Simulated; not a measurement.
# Cu4Zn4, r2SCAN: a self-consistent calculation at fixed positions

Program: an electronic-structure code (development build), plane waves with its own PAW datasets. The cell is strained, with displaced atoms. It was generated, and needn't be a real material.

## Input

Lengths are in Å, energies in eV and positions fractional. Keys for the starting density, mixing and convergence are left out.

```yaml
crystal:
  lattice:
    - [6.057074, 3.041482, 0.013599]
    - [0.016486, 6.049992, -0.009772]
    - [0.009243, -0.004886, 3.046353]
  atoms:
    - { symbol: Cu, position: [0.015388, 0.977685, 0.013799] }
    - { symbol: Cu, position: [0.988583, 0.499816, 0.014812] }
    - { symbol: Cu, position: [0.49132, 0.262245, 0.014528] }
    - { symbol: Cu, position: [0.507321, 0.748004, 0.997589] }
    - { symbol: Zn, position: [0.260961, 0.113915, 0.516845] }
    - { symbol: Zn, position: [0.241285, 0.598614, 0.491459] }
    - { symbol: Zn, position: [0.757971, 0.375937, 0.50328] }
    - { symbol: Zn, position: [0.737796, 0.875988, 0.47675] }
kpoints:
  mp_grid: { grid: [3, 4, 6], shift: [0.5, 0.5, 0.0] }
magnetization:
  spin_polarized: false
scf:
  occupations: { method: fermi_dirac, width: 0.1487 }
  lower_state_search: "off"
hamiltonian:
  pseudopotentials: { kind: paw }
  xc: r2scan
basis:
  ecutwfc: 500
```

## Result

- Free energy: -39827.8743 eV per cell, -4978.4843 eV per atom (its zero depends on the PAW datasets)
- Energy extrapolated to zero smearing: -39827.8002 eV per cell
- Valence electrons: 124
- k-points at the start of the run: 36
- Spin: not polarised

Electrons near each atom are the smooth valence density's integral over a sphere (radii in Å: Cu 1.40, Zn 1.40). The spheres may overlap, only waves up to 11 Å⁻¹ are summed, and the values aren't ionic charges.

| Atom | Electrons |
|---|---|
| Cu 1 | 18.48 |
| Cu 2 | 18.60 |
| Cu 3 | 18.58 |
| Cu 4 | 18.55 |
| Zn 5 | 11.37 |
| Zn 6 | 11.39 |
| Zn 7 | 11.36 |
| Zn 8 | 11.37 |

Long-wave Fourier components of the smooth valence density, as its integral over the cell times exp(-iG·r), in electrons:

| h k l | d, Å | Re | Im |
|---|---|---|---|
| 1 0 0 | 6.049 | -0.52 | -0.59 |
| 1 1 0 | 5.423 | -2.91 | -0.01 |
| 0 1 0 | 5.399 | -2.35 | 1.66 |
| 2 1 0 | 3.364 | 5.43 | -2.26 |
| 1 -1 0 | 3.347 | 1.50 | -3.93 |
| 0 0 1 | 3.046 | 24.7 | -4.40 |
| 1 2 0 | 3.025 | 25.0 | -1.84 |
| 2 0 0 | 3.024 | 24.3 | -0.68 |
| 1 0 1 | 2.727 | 1.51 | -1.85 |
| 1 0 -1 | 2.714 | -1.11 | 0.99 |
| 2 2 0 | 2.711 | -3.35 | 4.16 |
| 0 2 0 | 2.700 | 3.52 | 6.18 |
| 0 1 -1 | 2.659 | -1.22 | 2.39 |
| 1 1 -1 | 2.656 | -1.41 | -1.00 |

This state isn't known to be the ground state.
